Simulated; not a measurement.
# Ge6N8, a composed functional: a self-consistent calculation at fixed positions

Program: an electronic-structure code (development build), plane waves with its own PAW datasets. The cell is disordered. It was generated, and needn't be a real material.

## Input

Lengths are in Å, energies in eV and positions fractional. Keys for the starting density, mixing and convergence are left out.

```yaml
crystal:
  lattice:
    - [5.062203, -0.589952, 1.520973]
    - [-0.665849, 5.370812, 0.537198]
    - [-1.086005, -0.971182, 5.151928]
  atoms:
    - { symbol: Ge, position: [0.77486, 0.932072, 0.073176] }
    - { symbol: Ge, position: [0.497254, 0.619009, 0.384769] }
    - { symbol: Ge, position: [0.807212, 0.977431, 0.561672] }
    - { symbol: Ge, position: [0.083177, 0.686112, 0.229314] }
    - { symbol: Ge, position: [0.356594, 0.014435, 0.931157] }
    - { symbol: Ge, position: [0.167235, 0.232538, 0.294681] }
    - { symbol: "N", position: [0.811129, 0.330332, 0.168093] }
    - { symbol: "N", position: [0.959435, 0.663714, 0.848876] }
    - { symbol: "N", position: [0.221234, 0.469262, 0.856734] }
    - { symbol: "N", position: [0.586813, 0.285566, 0.548099] }
    - { symbol: "N", position: [0.792056, 0.307828, 0.81896] }
    - { symbol: "N", position: [0.032717, 0.480094, 0.576862] }
    - { symbol: "N", position: [0.361182, 0.978191, 0.488842] }
    - { symbol: "N", position: [0.535375, 0.697765, 0.793914] }
kpoints:
  mp_grid: { grid: [4, 4, 4], shift: [0.0, 0.5, 0.0] }
magnetization:
  spin_polarized: false
scf:
  occupations: { method: gaussian, width: 0.0201 }
  lower_state_search: "off"
hamiltonian:
  pseudopotentials: { kind: paw }
  xc: { exchange: { rpbe: 0.31, pbe: 0.69 }, correlation: lda }
basis:
  ecutwfc: 420
```

## Result

- Free energy: -29089.7542 eV per cell, -2077.8396 eV per atom (its zero depends on the PAW datasets)
- Energy extrapolated to zero smearing: -29089.7533 eV per cell
- Valence electrons: 124
- k-points at the start of the run: 32
- Spin: not polarised

Electrons near each atom are the smooth valence density's integral over a sphere (radii in Å: Ge 1.40, N 1.02). The spheres may overlap, only waves up to 11 Å⁻¹ are summed, and the values aren't ionic charges.

| Atom | Electrons |
|---|---|
| Ge 1 | 13.32 |
| Ge 2 | 13.20 |
| Ge 3 | 13.17 |
| Ge 4 | 13.30 |
| Ge 5 | 13.00 |
| Ge 6 | 13.32 |
| N 7 | 4.67 |
| N 8 | 4.66 |
| N 9 | 4.48 |
| N 10 | 4.57 |
| N 11 | 4.57 |
| N 12 | 4.69 |
| N 13 | 4.68 |
| N 14 | 4.72 |

Long-wave Fourier components of the smooth valence density, as its integral over the cell times exp(-iG·r), in electrons:

| h k l | d, Å | Re | Im |
|---|---|---|---|
| 0 1 0 | 5.327 | 10.2 | 7.92 |
| 0 0 1 | 5.322 | -2.18 | -13.1 |
| 1 0 0 | 5.191 | 4.16 | 1.10 |
| 1 -1 0 | 4.139 | -0.03 | 12.7 |
| 1 0 1 | 3.901 | -4.69 | -10.9 |
| 0 1 -1 | 3.842 | 6.52 | -1.57 |
| 0 1 1 | 3.692 | 10.8 | 7.96 |
| 1 0 -1 | 3.555 | 13.5 | 6.88 |
| 1 -1 1 | 3.447 | -6.52 | -20.0 |
| 1 1 0 | 3.404 | -8.25 | 6.73 |
| 1 -1 -1 | 3.113 | -13.6 | -0.97 |
| 1 1 1 | 2.914 | -9.87 | -0.38 |
| 1 1 -1 | 2.823 | -11.2 | 3.22 |
| 0 2 0 | 2.663 | 7.11 | -5.51 |

This state isn't known to be the ground state.
